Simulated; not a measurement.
# Ru2Sc2Si2, r2SCAN: a self-consistent calculation at fixed positions

Program: an electronic-structure code (development build), plane waves with its own PAW datasets. The cell is a known structure type with other elements put in, then strained and with its atoms displaced. It was generated, and needn't be a real material.

## Input

Lengths are in Å, energies in eV and positions fractional. Keys for the starting density, mixing and convergence are left out.

```yaml
crystal:
  lattice:
    - [3.883984, 0.148395, -0.017244]
    - [0.148395, 3.957504, 0.083466]
    - [-0.028326, 0.137102, 6.582919]
  atoms:
    - { symbol: Ru, position: [0.753002, 0.25634, 0.995154] }
    - { symbol: Ru, position: [0.24648, 0.744888, 0.001068] }
    - { symbol: Sc, position: [0.261222, 0.266417, 0.673281] }
    - { symbol: Sc, position: [0.751536, 0.749272, 0.326679] }
    - { symbol: Si, position: [0.263506, 0.233448, 0.172109] }
    - { symbol: Si, position: [0.758609, 0.743579, 0.838965] }
kpoints:
  mp_grid: { grid: [5, 5, 3], shift: [0.0, 0.5, 0.0] }
magnetization:
  spin_polarized: false
scf:
  occupations: { method: fermi_dirac }
  lower_state_search: "off"
hamiltonian:
  pseudopotentials: { kind: paw }
  xc: r2scan
basis:
  ecutwfc: 500
```

## Result

- Free energy: -17344.0737 eV per cell, -2890.6789 eV per atom (its zero depends on the PAW datasets)
- Energy extrapolated to zero smearing: -17344.0041 eV per cell
- Valence electrons: 62
- k-points at the start of the run: 38
- Spin: not polarised

Electrons near each atom are the smooth valence density's integral over a sphere (radii in Å: Ru 1.40, Sc 1.40, Si 1.40). The spheres may overlap, only waves up to 11 Å⁻¹ are summed, and the values aren't ionic charges.

| Atom | Electrons |
|---|---|
| Ru 1 | 16.03 |
| Ru 2 | 16.03 |
| Sc 3 | 9.45 |
| Sc 4 | 9.45 |
| Si 5 | 4.36 |
| Si 6 | 4.64 |

Long-wave Fourier components of the smooth valence density, as the integral over the cell of the density times exp(-iG·r), in electrons:

| h k l | d, Å | Re | Im |
|---|---|---|---|
| 0 0 1 | 6.578 | 23.0 | 0.23 |
| 0 1 0 | 3.946 | -1.54 | 0.05 |
| 1 0 0 | 3.876 | -0.05 | 0.02 |
| 0 1 1 | 3.449 | 9.68 | -0.74 |
| 1 0 -1 | 3.356 | -8.60 | 0.39 |
| 1 0 1 | 3.323 | 9.82 | -0.21 |
| 0 1 -1 | 3.322 | -10.4 | 0.90 |
| 0 0 2 | 3.289 | 11.7 | 0.61 |
| 1 1 0 | 2.876 | 4.77 | 1.03 |
| 1 -1 0 | 2.666 | -4.57 | -0.25 |
| 1 1 1 | 2.658 | 20.7 | -0.18 |
| 1 1 -1 | 2.614 | 22.0 | -0.78 |
| 0 1 2 | 2.581 | -9.66 | 0.40 |
| 1 0 -2 | 2.522 | 10.8 | -0.38 |

This state isn't known to be the ground state.
